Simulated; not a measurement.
# PrS2Cs, PBE: a self-consistent calculation at fixed positions

Program: an electronic-structure code (development build), plane waves with its own PAW datasets. The cell is a known structure type with other elements put in, then strained and with its atoms displaced. It was generated, and needn't be a real material.

## Input

Lengths are in Å, energies in eV and positions fractional. Keys for the starting density, mixing and convergence are left out.

```yaml
crystal:
  lattice:
    - [4.203911, 0.033494, -0.087774]
    - [-2.072949, 3.7545, -0.037301]
    - [-2.250998, 1.070822, 7.498084]
  atoms:
    - { symbol: Pr, position: [0.517173, 0.526155, 0.510363] }
    - { symbol: S, position: [0.237187, 0.80143, 0.654267] }
    - { symbol: S, position: [0.717805, 0.246637, 0.262546] }
    - { symbol: Cs, position: [0.053912, 0.036407, 0.982208] }
kpoints:
  mp_grid: { grid: [5, 5, 3], shift: [0.0, 0.5, 0.5] }
magnetization:
  spin_polarized: false
scf:
  occupations: { method: fermi_dirac }
  lower_state_search: "off"
hamiltonian:
  pseudopotentials: { kind: paw }
  xc: pbe
basis:
  ecutwfc: 420
```

## Result

- Free energy: -14415.1699 eV per cell, -3603.7925 eV per atom (its zero depends on the PAW datasets)
- Energy extrapolated to zero smearing: -14414.9146 eV per cell
- Valence electrons: 34
- k-points at the start of the run: 38
- Spin: not polarised

Electrons near each atom are the smooth valence density's integral over a sphere (radii in Å: Pr 1.40, S 1.32, Cs 1.40). The spheres may overlap, only waves up to 11 Å⁻¹ are summed, and the values aren't ionic charges.

| Atom | Electrons |
|---|---|
| Pr 1 | 10.42 |
| S 2 | 5.48 |
| S 3 | 5.29 |
| Cs 4 | 6.75 |

Long-wave Fourier components of the smooth valence density, as its integral over the cell times exp(-iG·r), in electrons:

| h k l | d, Å | Re | Im |
|---|---|---|---|
| 0 0 1 | 7.471 | -7.19 | 0.51 |
| 0 1 0 | 3.743 | -1.66 | 0.03 |
| 0 0 2 | 3.736 | 6.46 | -2.85 |
| 1 0 0 | 3.609 | -3.45 | -0.67 |
| 1 -1 -1 | 3.608 | -1.25 | -1.69 |
| 1 0 -1 | 3.568 | 4.17 | -1.30 |
| 0 1 1 | 3.525 | 3.87 | -2.75 |
| 1 -1 0 | 3.453 | 4.15 | -1.93 |
| 0 1 -1 | 3.192 | 14.1 | -3.86 |
| 1 -1 -2 | 3.078 | 13.3 | -1.08 |
| 1 0 1 | 3.004 | 13.3 | 0.44 |
| 1 0 -2 | 2.934 | 0.18 | -2.95 |
| 0 1 2 | 2.824 | -0.14 | 2.38 |
| 1 -1 1 | 2.809 | -0.78 | 1.17 |

This state isn't known to be the ground state.
